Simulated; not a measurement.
# WCu2S4, PBE: a self-consistent calculation at fixed positions

Program: an electronic-structure code (development build), plane waves with its own PAW datasets. The cell matches entry 7117863 of the Crystallography Open Database, at 1.013 times its volume per atom.

## Input

Lengths are in Å, energies in eV and positions fractional. Keys for the starting density, mixing and convergence are left out.

```yaml
crystal:
  lattice:
    - [0.0, 5.467729, 0.0]
    - [5.467729, 0.0, 0.0]
    - [2.733865, 2.733865, -5.056034]
  atoms:
    - { symbol: W, position: [0.0, 0.0, 0.0] }
    - { symbol: Cu, position: [0.0, 0.5, 0.0] }
    - { symbol: Cu, position: [0.5, 0.0, 0.0] }
    - { symbol: S, position: [0.357, 0.357, 0.7622] }
    - { symbol: S, position: [0.643, 0.1192, 0.2378] }
    - { symbol: S, position: [0.8808, 0.8808, 0.7622] }
    - { symbol: S, position: [0.1192, 0.643, 0.2378] }
kpoints:
  mp_grid: { grid: [4, 4, 4], shift: [0.0, 0.0, 0.0] }
magnetization:
  spin_polarized: false
scf:
  occupations: { method: fermi_dirac }
  lower_state_search: "off"
hamiltonian:
  pseudopotentials: { kind: paw }
  xc: pbe
basis:
  ecutwfc: 420
```

## Result

- Free energy: -27246.4268 eV per cell, -3892.3467 eV per atom (its zero depends on the PAW datasets)
- Energy extrapolated to zero smearing: -27246.4266 eV per cell
- Valence electrons: 76
- k-points at the start of the run: 13
- Spin: not polarised

Electrons near each atom are the smooth valence density's integral over a sphere (radii in Å: W 1.40, Cu 1.40, S 1.32). The spheres may overlap, only waves up to 11 Å⁻¹ are summed, and the values aren't ionic charges.

| Atom | Electrons |
|---|---|
| W 1 | 13.06 |
| Cu 2 | 18.94 |
| Cu 3 | 18.94 |
| S 4 | 5.55 |
| S 5 | 5.55 |
| S 6 | 5.55 |
| S 7 | 5.55 |

Long-wave Fourier components of the smooth valence density, as its integral over the cell times exp(-iG·r), in electrons:

| h k l | d, Å | Re | Im |
|---|---|---|---|
| 0 0 1 | 5.056 | 46.3 | 0.00 |
| 0 1 1 | 4.810 | 11.5 | 0.00 |
| 1 0 1 | 4.810 | 11.5 | 0.00 |
| 0 1 0 | 4.810 | 11.5 | 0.00 |
| 1 0 0 | 4.810 | 11.5 | 0.00 |
| 1 -1 0 | 3.866 | -22.6 | 0.00 |
| 1 1 1 | 3.866 | -22.6 | 0.00 |
| 1 1 2 | 3.071 | -21.9 | -10.8 |
| 1 -1 1 | 3.071 | -21.9 | 10.8 |
| 1 -1 -1 | 3.071 | -21.9 | -10.8 |
| 1 1 0 | 3.071 | -21.9 | 10.8 |
| 0 1 2 | 2.869 | 6.41 | 0.00 |
| 0 1 -1 | 2.869 | 6.41 | 0.00 |
| 1 0 2 | 2.869 | 6.41 | 0.00 |

This state isn't known to be the ground state.
